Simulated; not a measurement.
# Cs4Sb2As4, PBE: a self-consistent calculation at fixed positions

Program: an electronic-structure code (development build), plane waves with its own PAW datasets. The cell is a known structure type with other elements put in, at an estimated volume. It was generated, and needn't be a real material.

## Input

Lengths are in Å, energies in eV and positions fractional. Keys for the starting density, mixing and convergence are left out.

```yaml
crystal:
  lattice:
    - [0.0, 0.0, 7.080895]
    - [7.463302, -3.937621, 3.540447]
    - [7.463302, 3.937621, -3.540447]
  atoms:
    - { symbol: Cs, position: [0.34, 0.0129, 0.6929] }
    - { symbol: Cs, position: [0.66, 0.9871, 0.3071] }
    - { symbol: Cs, position: [0.16, 0.6929, 0.0129] }
    - { symbol: Cs, position: [0.84, 0.3071, 0.9871] }
    - { symbol: Sb, position: [0.25, 0.5, 0.5] }
    - { symbol: Sb, position: [0.75, 0.5, 0.5] }
    - { symbol: As, position: [0.3252, 0.773, 0.4234] }
    - { symbol: As, position: [0.6748, 0.227, 0.5766] }
    - { symbol: As, position: [0.1748, 0.4234, 0.773] }
    - { symbol: As, position: [0.8252, 0.5766, 0.227] }
kpoints:
  mp_grid: { grid: [4, 3, 3], shift: [0.5, 0.0, 0.0] }
magnetization:
  spin_polarized: false
scf:
  occupations: { method: fermi_dirac }
  lower_state_search: "off"
hamiltonian:
  pseudopotentials: { kind: paw }
  xc: pbe
basis:
  ecutwfc: 420
```

## Result

- Free energy: -55079.4806 eV per cell, -5507.9481 eV per atom (its zero depends on the PAW datasets)
- Energy extrapolated to zero smearing: -55079.3799 eV per cell
- Valence electrons: 126
- k-points at the start of the run: 12
- Spin: not polarised

Electrons near each atom are the smooth valence density's integral over a sphere (radii in Å: Cs 1.40, Sb 1.40, As 1.40). The spheres may overlap, only waves up to 11 Å⁻¹ are summed, and the values aren't ionic charges.

| Atom | Electrons |
|---|---|
| Cs 1 | 6.68 |
| Cs 2 | 6.68 |
| Cs 3 | 6.68 |
| Cs 4 | 6.68 |
| Sb 5 | 13.12 |
| Sb 6 | 13.12 |
| As 7 | 13.98 |
| As 8 | 13.98 |
| As 9 | 13.98 |
| As 10 | 13.98 |

Long-wave Fourier components of the smooth valence density, as its integral over the cell times exp(-iG·r), in electrons:

| h k l | d, Å | Re | Im |
|---|---|---|---|
| 0 1 1 | 7.463 | 37.6 | 0.00 |
| 0 0 1 | 6.965 | -38.1 | 0.00 |
| 0 1 0 | 6.965 | -38.1 | 0.00 |
| 1 0 -2 | 4.303 | -24.8 | 0.00 |
| 1 1 1 | 4.303 | -24.8 | 0.00 |
| 1 2 0 | 4.303 | 24.8 | 0.00 |
| 1 -1 -1 | 4.303 | 24.8 | 0.00 |
| 0 1 2 | 4.206 | -25.5 | 0.00 |
| 0 2 1 | 4.206 | -25.5 | 0.00 |
| 0 1 -1 | 3.938 | -14.1 | 0.00 |
| 0 2 2 | 3.732 | -29.8 | 0.00 |
| 2 1 -1 | 3.540 | 40.8 | 0.00 |
| 0 0 2 | 3.483 | 12.7 | 0.00 |
| 0 2 0 | 3.483 | 12.7 | 0.00 |

This state isn't known to be the ground state.
